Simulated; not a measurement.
# YSm, PBE +U with spin-orbit coupling: a self-consistent calculation at fixed positions

Program: an electronic-structure code (development build), plane waves with its own PAW datasets. The cell is a known structure type with other elements put in, at an estimated volume. It was generated, and needn't be a real material.

## Input

Lengths are in Å, energies in eV and positions fractional. Keys for the starting density, mixing and convergence are left out.

```yaml
crystal:
  lattice:
    - [0.0, 3.061493, 3.061493]
    - [3.061493, 0.0, 3.061493]
    - [3.061493, 3.061493, 0.0]
  atoms:
    - { symbol: "Y", position: [0.5, 0.5, 0.5] }
    - { symbol: Sm, position: [0.0, 0.0, 0.0], spin: 5, spin_axis: [0.64363, -0.73138, 0.22546] }
kpoints:
  mp_grid: { grid: [5, 5, 5], shift: [0.0, 0.0, 0.0] }
magnetization:
  noncollinear: true
  spin_orbit: true
scf:
  occupations: { method: fermi_dirac, width: 0.0194 }
hamiltonian:
  pseudopotentials: { kind: paw_fr }
  xc: pbe
  hubbard:
    sites: [{ species: Sm, l: f, u_eff: 7.13 }]
    projectors: all-electron-ortho-atomic
basis:
  ecutwfc: 420
```

## Result

- Free energy: -12099.9747 eV per cell, -6049.9874 eV per atom (its zero depends on the PAW datasets)
- Energy extrapolated to zero smearing: -12099.9729 eV per cell
- Valence electrons: 27
- k-points at the start of the run: 63
- Spin: spinor wavefunctions
- Total spin moment of the cell: about (4.3, -5.0, 0.7) μB

Electrons near each atom are the smooth valence density's integral over a sphere (radii in Å: Y 1.40, Sm 1.40). The spheres may overlap, only waves up to 11 Å⁻¹ are summed, and the values aren't ionic charges. The spin moments are the program's own, under a smooth weight round each atom that overlaps its neighbours', so an atom can show some of a neighbour's spin and they needn't add up to the total.

| Atom | Electrons | Spin moment (x, y, z), μB |
|---|---|---|
| Y 1 | 9.06 | 0.14, -0.16, 0.02 |
| Sm 2 | 14.08 | 3.58, -4.23, 0.55 |

Eigenvalues of the Hubbard occupation matrices (spin and orbital together):

- Sm 2 4f: 0.00 0.00 0.00 0.00 0.00 0.00 0.00 0.00 0.97 0.98 0.98 0.98 0.98 0.98

Long-wave Fourier components of the smooth valence density, as its integral over the cell times exp(-iG·r), in electrons:

| h k l | d, Å | Re | Im |
|---|---|---|---|
| 0 0 1 | 3.535 | 3.95 | 0.00 |
| 0 1 0 | 3.535 | 3.94 | 0.00 |
| 1 0 0 | 3.535 | 3.94 | 0.00 |
| 1 1 1 | 3.535 | 3.95 | 0.00 |
| 0 1 1 | 3.062 | 14.2 | 0.00 |
| 1 0 1 | 3.062 | 14.2 | 0.00 |
| 1 1 0 | 3.062 | 14.2 | 0.00 |
| 0 1 -1 | 2.165 | 9.35 | 0.00 |
| 1 0 -1 | 2.165 | 9.35 | 0.00 |
| 1 1 2 | 2.165 | 9.35 | 0.00 |
| 1 2 1 | 2.165 | 9.35 | 0.00 |
| 1 -1 0 | 2.165 | 9.34 | 0.00 |
| 2 1 1 | 2.165 | 9.35 | 0.00 |
| 0 1 2 | 1.846 | 2.13 | 0.00 |

This state isn't known to be the ground state. An open f shell has many self-consistent states, and a run often ends in a higher one.
